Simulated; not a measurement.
# Ge2Cl6, a composed functional: a self-consistent calculation at fixed positions

Program: an electronic-structure code (development build), plane waves with its own PAW datasets. The cell is a known structure type with other elements put in, then strained and with its atoms displaced. It was generated, and needn't be a real material.

## Input

Lengths are in Å, energies in eV and positions fractional. Keys for the starting density, mixing and convergence are left out.

```yaml
crystal:
  lattice:
    - [6.110626, -0.044575, 0.041946]
    - [-3.093916, 5.307996, -0.044999]
    - [-3.031942, 1.760222, 5.259581]
  atoms:
    - { symbol: Ge, position: [0.011757, 0.999607, 0.997553] }
    - { symbol: Ge, position: [0.493685, 0.483771, 0.500573] }
    - { symbol: Cl, position: [0.114962, 0.638517, 0.210455] }
    - { symbol: Cl, position: [0.376198, 0.253714, 0.252915] }
    - { symbol: Cl, position: [0.746499, 0.852485, 0.23677] }
    - { symbol: Cl, position: [0.871484, 0.347253, 0.766881] }
    - { symbol: Cl, position: [0.646085, 0.75659, 0.775511] }
    - { symbol: Cl, position: [0.258819, 0.149032, 0.740137] }
kpoints:
  mp_grid: { grid: [4, 4, 4], shift: [0.5, 0.0, 0.5] }
magnetization:
  spin_polarized: false
scf:
  occupations: { method: cold, width: 0.2696 }
  lower_state_search: "off"
hamiltonian:
  pseudopotentials: { kind: paw }
  xc: { exchange: { rpw86: 0.2, rpbe: 0.8 }, correlation: lyp }
basis:
  ecutwfc: 420
```

## Result

- Free energy: -15134.9304 eV per cell, -1891.8663 eV per atom (its zero depends on the PAW datasets)
- Energy extrapolated to zero smearing: -15134.9343 eV per cell
- Valence electrons: 70
- k-points at the start of the run: 32
- Spin: not polarised

Electrons near each atom are the smooth valence density's integral over a sphere (radii in Å: Ge 1.40, Cl 1.28). The spheres may overlap, only waves up to 11 Å⁻¹ are summed, and the values aren't ionic charges.

| Atom | Electrons |
|---|---|
| Ge 1 | 13.42 |
| Ge 2 | 13.17 |
| Cl 3 | 6.33 |
| Cl 4 | 6.36 |
| Cl 5 | 6.34 |
| Cl 6 | 6.34 |
| Cl 7 | 6.35 |
| Cl 8 | 6.40 |

Long-wave Fourier components of the smooth valence density, as its integral over the cell times exp(-iG·r), in electrons:

| h k l | d, Å | Re | Im |
|---|---|---|---|
| 0 0 1 | 5.288 | 2.86 | 0.30 |
| 0 1 0 | 5.028 | 0.00 | -1.44 |
| 1 -1 -1 | 5.022 | 0.78 | 0.67 |
| 1 0 0 | 5.001 | 0.21 | -0.38 |
| 1 -1 0 | 4.454 | 27.9 | -1.88 |
| 0 1 1 | 4.380 | 27.2 | 3.84 |
| 1 0 -1 | 4.367 | 27.5 | 0.30 |
| 0 1 -1 | 3.186 | 14.3 | 1.99 |
| 1 0 1 | 3.177 | 17.0 | 0.68 |
| 1 -1 -2 | 3.156 | 16.1 | -2.38 |
| 1 -2 -1 | 3.072 | 10.5 | -2.35 |
| 2 -1 -1 | 3.055 | 8.97 | -1.05 |
| 1 1 0 | 3.033 | 8.61 | 1.44 |
| 1 -1 1 | 2.745 | -1.91 | 0.62 |

This state isn't known to be the ground state.
